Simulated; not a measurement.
# Bi2S2O8, a composed functional: a self-consistent calculation at fixed positions

Program: an electronic-structure code (development build), plane waves with its own PAW datasets. The cell is a known structure type with other elements put in, at an estimated volume. It was generated, and needn't be a real material.

## Input

Lengths are in Å, energies in eV and positions fractional. Keys for the starting density, mixing and convergence are left out.

```yaml
crystal:
  lattice:
    - [0.0, 4.735518, 0.0]
    - [5.182641, 0.0, 0.0]
    - [-1.629715, 2.367759, -5.683531]
  atoms:
    - { symbol: Bi, position: [0.74139, 0.25, 0.0] }
    - { symbol: Bi, position: [0.25861, 0.75, 0.0] }
    - { symbol: S, position: [0.0, 0.5, 0.5] }
    - { symbol: S, position: [0.5, 0.0, 0.5] }
    - { symbol: O, position: [0.0144, 0.4392, 0.2068] }
    - { symbol: O, position: [0.2212, 0.0608, 0.7932] }
    - { symbol: O, position: [0.9856, 0.5608, 0.7932] }
    - { symbol: O, position: [0.7788, 0.9392, 0.2068] }
    - { symbol: O, position: [0.7476, 0.8255, 0.6056] }
    - { symbol: O, position: [0.3532, 0.6745, 0.3944] }
    - { symbol: O, position: [0.2524, 0.1745, 0.3944] }
    - { symbol: O, position: [0.6468, 0.3255, 0.6056] }
kpoints:
  mp_grid: { grid: [4, 4, 3], shift: [0.0, 0.5, 0.5] }
magnetization:
  spin_polarized: false
scf:
  occupations: { method: gaussian, width: 0.0277 }
  lower_state_search: "off"
hamiltonian:
  pseudopotentials: { kind: paw }
  xc: { exchange: b88, correlation: pbe }
basis:
  ecutwfc: 420
```

## Result

- Free energy: -31228.5101 eV per cell, -2602.3758 eV per atom (its zero depends on the PAW datasets)
- Energy extrapolated to zero smearing: -31228.5101 eV per cell
- Valence electrons: 90
- k-points at the start of the run: 24
- Spin: not polarised

Electrons near each atom are the smooth valence density's integral over a sphere (radii in Å: Bi 1.40, S 1.32, O 0.95). The spheres may overlap, only waves up to 11 Å⁻¹ are summed, and the values aren't ionic charges.

| Atom | Electrons |
|---|---|
| Bi 1 | 12.63 |
| Bi 2 | 12.63 |
| S 3 | 6.28 |
| S 4 | 6.28 |
| O 5 | 5.70 |
| O 6 | 5.70 |
| O 7 | 5.70 |
| O 8 | 5.70 |
| O 9 | 5.63 |
| O 10 | 5.63 |
| O 11 | 5.63 |
| O 12 | 5.63 |

Long-wave Fourier components of the smooth valence density, as its integral over the cell times exp(-iG·r), in electrons:

| h k l | d, Å | Re | Im |
|---|---|---|---|
| 0 0 1 | 5.684 | 3.52 | 0.00 |
| 1 0 0 | 4.371 | 4.66 | 0.00 |
| 1 0 1 | 4.371 | 4.66 | 0.00 |
| 1 1 0 | 3.473 | 1.95 | 0.00 |
| 1 -1 1 | 3.473 | -1.95 | 0.00 |
| 1 1 1 | 3.126 | 20.1 | 0.00 |
| 1 -1 0 | 3.126 | -20.1 | 0.00 |
| 1 0 2 | 2.958 | 8.27 | 0.00 |
| 1 0 -1 | 2.958 | 8.26 | 0.00 |
| 0 0 2 | 2.842 | 8.18 | 0.00 |
| 1 1 -1 | 2.825 | 12.8 | 0.00 |
| 1 -1 2 | 2.825 | -12.8 | 0.00 |
| 0 2 -1 | 2.555 | -8.71 | 0.00 |
| 0 2 0 | 2.491 | -7.41 | 0.00 |

This state isn't known to be the ground state.
